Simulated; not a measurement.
# NdBi2O4Cl, PBE +U with spin-orbit coupling: a self-consistent calculation at fixed positions

Program: an electronic-structure code (development build), plane waves with its own PAW datasets. The cell matches entry 1526488 of the Crystallography Open Database, at 1.040 times its volume per atom.

## Input

Lengths are in Å, energies in eV and positions fractional. Keys for the starting density, mixing and convergence are left out.

```yaml
crystal:
  lattice:
    - [3.95893902, 0.0, 0.0]
    - [0.0, 3.95893902, 0.0]
    - [0.0, 0.0, 9.10538753]
  atoms:
    - { symbol: Nd, position: [0.0, 0.0, 0.0], spin: 3, spin_axis: [-0.74462, -0.25798, 0.61562] }
    - { symbol: Bi, position: [0.5, 0.5, 0.7155] }
    - { symbol: Bi, position: [0.5, 0.5, 0.2845] }
    - { symbol: O, position: [0.5, 0.0, 0.836] }
    - { symbol: O, position: [0.0, 0.5, 0.836] }
    - { symbol: O, position: [0.5, 0.0, 0.164] }
    - { symbol: O, position: [0.0, 0.5, 0.164] }
    - { symbol: Cl, position: [0.0, 0.0, 0.5] }
kpoints:
  mp_grid: { grid: [5, 5, 2], shift: [0.5, 0.5, 0.5] }
magnetization:
  noncollinear: true
  spin_orbit: true
scf:
  occupations: { method: fermi_dirac, width: 0.0466 }
hamiltonian:
  pseudopotentials: { kind: paw_fr }
  xc: pbe
  hubbard:
    projectors: all-electron-ortho-atomic
    sites: [{ species: Nd, l: f, u: 3.69, j: 0.53 }]
basis:
  ecutwfc: 420
```

## Result

- Free energy: -35569.6039 eV per cell, -4446.2005 eV per atom (its zero depends on the PAW datasets)
- Energy extrapolated to zero smearing: -35569.6039 eV per cell
- Valence electrons: 75
- k-points at the start of the run: 25
- Spin: spinor wavefunctions
- Total spin moment of the cell: about (-0.9, -0.8, 0.9) μB

Electrons near each atom are the smooth valence density's integral over a sphere (radii in Å: Nd 1.40, Bi 1.40, O 0.95, Cl 1.28). The spheres may overlap, only waves up to 11 Å⁻¹ are summed, and the values aren't ionic charges. The spin moments are the program's own, under a smooth weight round each atom that overlaps its neighbours', so an atom can show some of a neighbour's spin and they needn't add up to the total.

| Atom | Electrons | Spin moment (x, y, z), μB |
|---|---|---|
| Nd 1 | 11.45 | -0.81, -0.80, 0.81 |
| Bi 2 | 12.71 | 0.00, 0.00, 0.00 |
| Bi 3 | 12.71 | 0.00, 0.00, 0.00 |
| O 4 | 5.66 | 0.00, -0.01, 0.00 |
| O 5 | 5.66 | -0.01, 0.00, 0.00 |
| O 6 | 5.66 | 0.00, -0.01, 0.00 |
| O 7 | 5.66 | -0.01, 0.00, 0.00 |
| Cl 8 | 6.18 | 0.00, 0.00, 0.00 |

Eigenvalues of the Hubbard occupation matrices (spin and orbital together):

- Nd 1 4f: 0.01 0.01 0.01 0.01 0.01 0.01 0.02 0.02 0.02 0.04 0.05 0.99 0.99 0.99

Long-wave Fourier components of the smooth valence density, as its integral over the cell times exp(-iG·r), in electrons:

| h k l | d, Å | Re | Im |
|---|---|---|---|
| 0 0 1 | 9.105 | 12.2 | 0.00 |
| 0 0 2 | 4.553 | -15.0 | 0.00 |
| 0 1 0 | 3.959 | -6.25 | 0.00 |
| 1 0 0 | 3.959 | -6.25 | 0.00 |
| 0 1 1 | 3.631 | 7.75 | 0.00 |
| 0 1 -1 | 3.631 | 7.75 | 0.00 |
| 1 0 1 | 3.631 | 7.75 | 0.00 |
| 1 0 -1 | 3.631 | 7.75 | 0.00 |
| 0 0 3 | 3.035 | -5.52 | 0.00 |
| 0 1 2 | 2.987 | 24.2 | 0.00 |
| 0 1 -2 | 2.987 | 24.2 | 0.00 |
| 1 0 2 | 2.987 | 24.2 | 0.00 |
| 1 0 -2 | 2.987 | 24.2 | 0.00 |
| 1 1 0 | 2.799 | 6.42 | 0.00 |

This state isn't known to be the ground state. An open f shell has many self-consistent states, and a run often ends in a higher one.
